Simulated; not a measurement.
# Se4Cu6K2, r2SCAN: a self-consistent calculation at fixed positions

Program: an electronic-structure code (development build), plane waves with its own PAW datasets. The cell is strained, with displaced atoms. It was generated, and needn't be a real material.

## Input

Lengths are in Å, energies in eV and positions fractional. Keys for the starting density, mixing and convergence are left out.

```yaml
crystal:
  lattice:
    - [-0.008779, 3.966786, -0.071896]
    - [7.736973, -2.000003, 0.02698]
    - [3.261513, 0.128205, -7.582296]
  atoms:
    - { symbol: Se, position: [0.213714, 0.388997, 0.32564] }
    - { symbol: Se, position: [0.755086, 0.572017, 0.690387] }
    - { symbol: Se, position: [0.441498, 0.044522, 0.768654] }
    - { symbol: Se, position: [0.471577, 0.947665, 0.259031] }
    - { symbol: Cu, position: [0.033529, 0.149898, 0.570496] }
    - { symbol: Cu, position: [0.929296, 0.860285, 0.422265] }
    - { symbol: Cu, position: [0.354975, 0.635941, 0.437173] }
    - { symbol: Cu, position: [0.664613, 0.382626, 0.55287] }
    - { symbol: Cu, position: [0.427325, 0.817811, 0.617754] }
    - { symbol: Cu, position: [0.595215, 0.135696, 0.389896] }
    - { symbol: K, position: [0.129543, 0.247683, 0.953882] }
    - { symbol: K, position: [0.8336, 0.749897, 0.029662] }
kpoints:
  mp_grid: { grid: [5, 3, 3], shift: [0.5, 0.0, 0.0] }
magnetization:
  spin_polarized: false
scf:
  occupations: { method: cold, width: 0.0718 }
  lower_state_search: "off"
hamiltonian:
  pseudopotentials: { kind: paw }
  xc: r2scan
basis:
  ecutwfc: 500
```

## Result

- Free energy: -64789.7277 eV per cell, -5399.1440 eV per atom (its zero depends on the PAW datasets)
- Energy extrapolated to zero smearing: -64789.7277 eV per cell
- Valence electrons: 196
- k-points at the start of the run: 23
- Spin: not polarised

Electrons near each atom are the smooth valence density's integral over a sphere (radii in Å: Se 1.40, Cu 1.40, K 1.40). The spheres may overlap, only waves up to 11 Å⁻¹ are summed, and the values aren't ionic charges.

| Atom | Electrons |
|---|---|
| Se 1 | 15.31 |
| Se 2 | 15.29 |
| Se 3 | 15.19 |
| Se 4 | 15.50 |
| Cu 5 | 18.97 |
| Cu 6 | 18.88 |
| Cu 7 | 18.79 |
| Cu 8 | 18.79 |
| Cu 9 | 18.63 |
| Cu 10 | 18.85 |
| K 11 | 7.86 |
| K 12 | 7.85 |

Long-wave Fourier components of the smooth valence density, as its integral over the cell times exp(-iG·r), in electrons:

| h k l | d, Å | Re | Im |
|---|---|---|---|
| 0 0 1 | 7.575 | -89.5 | 0.24 |
| 0 1 0 | 7.099 | 19.9 | 1.25 |
| 0 1 1 | 6.663 | 0.44 | -5.68 |
| 0 1 -1 | 4.385 | -0.18 | 4.35 |
| 0 1 2 | 4.080 | -4.92 | 7.43 |
| 0 2 1 | 3.854 | 20.9 | -0.48 |
| 1 -1 0 | 3.837 | -9.54 | 5.26 |
| 1 0 0 | 3.801 | -28.9 | 1.06 |
| 0 0 2 | 3.787 | 16.8 | 9.24 |
| 1 0 1 | 3.607 | 3.33 | -5.58 |
| 0 2 0 | 3.549 | -2.76 | 0.06 |
| 1 -1 -1 | 3.527 | -13.8 | -10.9 |
| 0 2 2 | 3.331 | -33.1 | 3.64 |
| 1 -1 1 | 3.327 | 27.6 | -6.15 |

This state isn't known to be the ground state.
